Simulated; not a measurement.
# Tl6Pr2, PBE: a self-consistent calculation at fixed positions

Program: an electronic-structure code (development build), plane waves with its own PAW datasets. The cell is strained, with displaced atoms. It was generated, and needn't be a real material.

## Input

Lengths are in Å, energies in eV and positions fractional. Keys for the starting density, mixing and convergence are left out.

```yaml
crystal:
  lattice:
    - [4.771267, -0.005776, -4.766844]
    - [-0.007554, 4.776154, -0.001778]
    - [4.760029, -0.009332, 4.755606]
  atoms:
    - { symbol: Tl, position: [0.258322, 0.519756, 0.769949] }
    - { symbol: Tl, position: [0.744627, 0.507429, 0.251598] }
    - { symbol: Tl, position: [0.996286, 0.016877, 0.51597] }
    - { symbol: Tl, position: [0.495531, 0.983839, 0.988565] }
    - { symbol: Tl, position: [0.267652, 0.496862, 0.24274] }
    - { symbol: Tl, position: [0.737218, 0.464763, 0.757625] }
    - { symbol: Pr, position: [0.006455, 0.020253, 0.011214] }
    - { symbol: Pr, position: [0.515876, 0.995283, 0.507064] }
kpoints:
  mp_grid: { grid: [3, 4, 3], shift: [0.5, 0.5, 0.0] }
magnetization:
  spin_polarized: false
scf:
  occupations: { method: fermi_dirac }
  lower_state_search: "off"
hamiltonian:
  pseudopotentials: { kind: paw }
  xc: pbe
basis:
  ecutwfc: 420
```

## Result

- Free energy: -82534.8106 eV per cell, -10316.8513 eV per atom (its zero depends on the PAW datasets)
- Energy extrapolated to zero smearing: -82534.3341 eV per cell
- Valence electrons: 104
- k-points at the start of the run: 18
- Spin: not polarised

Electrons near each atom are the smooth valence density's integral over a sphere (radii in Å: Tl 1.40, Pr 1.40). The spheres may overlap, only waves up to 11 Å⁻¹ are summed, and the values aren't ionic charges.

| Atom | Electrons |
|---|---|
| Tl 1 | 11.34 |
| Tl 2 | 11.34 |
| Tl 3 | 11.32 |
| Tl 4 | 11.36 |
| Tl 5 | 11.33 |
| Tl 6 | 11.35 |
| Pr 7 | 10.42 |
| Pr 8 | 10.43 |

Long-wave Fourier components of the smooth valence density, as its integral over the cell times exp(-iG·r), in electrons:

| h k l | d, Å | Re | Im |
|---|---|---|---|
| 1 0 0 | 6.745 | -3.07 | 0.63 |
| 0 0 1 | 6.729 | 2.35 | 1.56 |
| 0 1 0 | 4.776 | -1.68 | -1.61 |
| 1 0 1 | 4.766 | -2.03 | -3.70 |
| 1 0 -1 | 4.761 | -1.94 | -2.44 |
| 1 -1 0 | 3.901 | -0.05 | 3.44 |
| 0 1 -1 | 3.900 | -2.86 | -1.02 |
| 1 1 0 | 3.895 | 4.74 | -2.37 |
| 0 1 1 | 3.890 | -0.80 | 2.27 |
| 1 -1 1 | 3.379 | -2.91 | -3.49 |
| 1 1 -1 | 3.373 | -2.17 | -3.43 |
| 2 0 0 | 3.372 | -2.50 | -0.29 |
| 1 -1 -1 | 3.371 | -2.53 | 4.12 |
| 1 1 1 | 3.368 | -2.54 | 1.64 |

This state isn't known to be the ground state.
